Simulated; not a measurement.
# Re2O4, r2SCAN: a self-consistent calculation at fixed positions

Program: an electronic-structure code (development build), plane waves with its own PAW datasets. The cell is a known structure type with other elements put in, at an estimated volume. It was generated, and needn't be a real material.

## Input

Lengths are in Å, energies in eV and positions fractional. Keys for the starting density, mixing and convergence are left out.

```yaml
crystal:
  lattice:
    - [4.67449388, 0.0, 0.0]
    - [0.0, 4.67449388, 0.0]
    - [0.0, 0.0, 3.07278639]
  atoms:
    - { symbol: Re, position: [0.0, 0.0, 0.0], spin: 3.0 }
    - { symbol: Re, position: [0.5, 0.5, 0.5], spin: 3.0 }
    - { symbol: O, position: [0.304, 0.304, 0.0] }
    - { symbol: O, position: [0.696, 0.696, 0.0] }
    - { symbol: O, position: [0.804, 0.196, 0.5] }
    - { symbol: O, position: [0.196, 0.804, 0.5] }
kpoints:
  mp_grid: { grid: [4, 4, 6], shift: [0.0, 0.0, 0.0] }
magnetization:
  spin_polarized: true
scf:
  occupations: { method: fermi_dirac }
hamiltonian:
  pseudopotentials: { kind: paw }
  xc: r2scan
basis:
  ecutwfc: 500
```

## Result

- Free energy: -24034.2987 eV per cell, -4005.7165 eV per atom (its zero depends on the PAW datasets)
- Energy extrapolated to zero smearing: -24034.2758 eV per cell
- Valence electrons: 54
- k-points at the start of the run: 52 (the crystal's symmetry wasn't imposed)
- Spin: collinear
- Total spin moment of the cell: about 0.0 μB

Electrons near each atom are the smooth valence density's integral over a sphere (radii in Å: Re 1.40, O 0.95). The spheres may overlap, only waves up to 11 Å⁻¹ are summed, and the values aren't ionic charges. The spin moments are the program's own, from other spheres that don't overlap.

| Atom | Electrons | Spin moment, μB |
|---|---|---|
| Re 1 | 14.08 | -1.23 |
| Re 2 | 14.08 | 1.23 |
| O 3 | 5.84 | 0.07 |
| O 4 | 5.84 | 0.07 |
| O 5 | 5.84 | -0.07 |
| O 6 | 5.84 | -0.07 |

Long-wave Fourier components of the smooth valence density, as its integral over the cell times exp(-iG·r), in electrons:

| h k l | d, Å | Re | Im |
|---|---|---|---|
| 1 1 0 | 3.305 | 19.7 | 0.00 |
| 1 -1 0 | 3.305 | 19.7 | 0.00 |
| 0 1 1 | 2.568 | 8.31 | 0.00 |
| 0 1 -1 | 2.568 | 8.31 | 0.00 |
| 1 0 1 | 2.568 | 8.31 | 0.00 |
| 1 0 -1 | 2.568 | 8.31 | 0.00 |
| 0 2 0 | 2.337 | 0.70 | 0.00 |
| 2 0 0 | 2.337 | 0.70 | 0.00 |
| 1 1 1 | 2.251 | -12.5 | 0.00 |
| 1 1 -1 | 2.251 | -12.5 | 0.00 |
| 1 -1 1 | 2.251 | 12.5 | 0.00 |
| 1 -1 -1 | 2.251 | 12.5 | 0.00 |
| 1 2 0 | 2.091 | 7.66 | 0.00 |
| 1 -2 0 | 2.091 | -7.66 | 0.00 |

This state isn't known to be the ground state.
